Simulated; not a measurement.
# KDyRh2, PBE: a self-consistent calculation at fixed positions

Program: an electronic-structure code (development build), plane waves with its own PAW datasets. The cell is a known structure type with other elements put in, then strained and with its atoms displaced. It was generated, and needn't be a real material.

## Input

Lengths are in Å, energies in eV and positions fractional. Keys for the starting density, mixing and convergence are left out.

```yaml
crystal:
  lattice:
    - [1.889375, 3.272983, 0.061819]
    - [-1.961145, 3.314419, 0.055352]
    - [-1.925518, 1.241054, 6.90013]
  atoms:
    - { symbol: K, position: [0.978499, 0.001745, 0.979145] }
    - { symbol: Dy, position: [0.477289, 0.039392, 0.492623] }
    - { symbol: Rh, position: [0.195568, 0.550763, 0.687684] }
    - { symbol: Rh, position: [0.760294, 0.484579, 0.289779] }
kpoints:
  mp_grid: { grid: [6, 6, 3], shift: [0.0, 0.0, 0.0] }
magnetization:
  spin_polarized: false
scf:
  occupations: { method: fermi_dirac }
  lower_state_search: "off"
hamiltonian:
  pseudopotentials: { kind: paw }
  xc: pbe
basis:
  ecutwfc: 420
```

## Result

- Free energy: -24943.4112 eV per cell, -6235.8528 eV per atom (its zero depends on the PAW datasets)
- Energy extrapolated to zero smearing: -24943.0575 eV per cell
- Valence electrons: 63
- k-points at the start of the run: 56
- Spin: not polarised

Electrons near each atom are the smooth valence density's integral over a sphere (radii in Å: K 1.40, Dy 1.40, Rh 1.40). The spheres may overlap, only waves up to 11 Å⁻¹ are summed, and the values aren't ionic charges.

| Atom | Electrons |
|---|---|
| K 1 | 7.99 |
| Dy 2 | 18.42 |
| Rh 3 | 16.33 |
| Rh 4 | 16.28 |

Long-wave Fourier components of the smooth valence density, as its integral over the cell times exp(-iG·r), in electrons:

| h k l | d, Å | Re | Im |
|---|---|---|---|
| 0 0 1 | 6.880 | -20.0 | -0.51 |
| 0 0 2 | 3.440 | 0.34 | 0.04 |
| 0 1 1 | 3.320 | -5.20 | 3.25 |
| 1 0 0 | 3.262 | -3.26 | -0.54 |
| 1 1 0 | 3.233 | -7.77 | 2.07 |
| 0 1 0 | 3.177 | -3.84 | -0.85 |
| 1 1 1 | 3.169 | -3.02 | -1.54 |
| 1 0 -1 | 3.117 | -3.84 | -0.22 |
| 0 1 2 | 2.832 | 35.1 | -0.13 |
| 1 0 1 | 2.803 | 33.5 | 7.13 |
| 1 1 -1 | 2.731 | 34.9 | -2.61 |
| 1 1 2 | 2.619 | 3.91 | 3.72 |
| 0 1 -1 | 2.585 | 2.92 | 0.94 |
| 1 0 -2 | 2.548 | 1.05 | -1.11 |

This state isn't known to be the ground state.
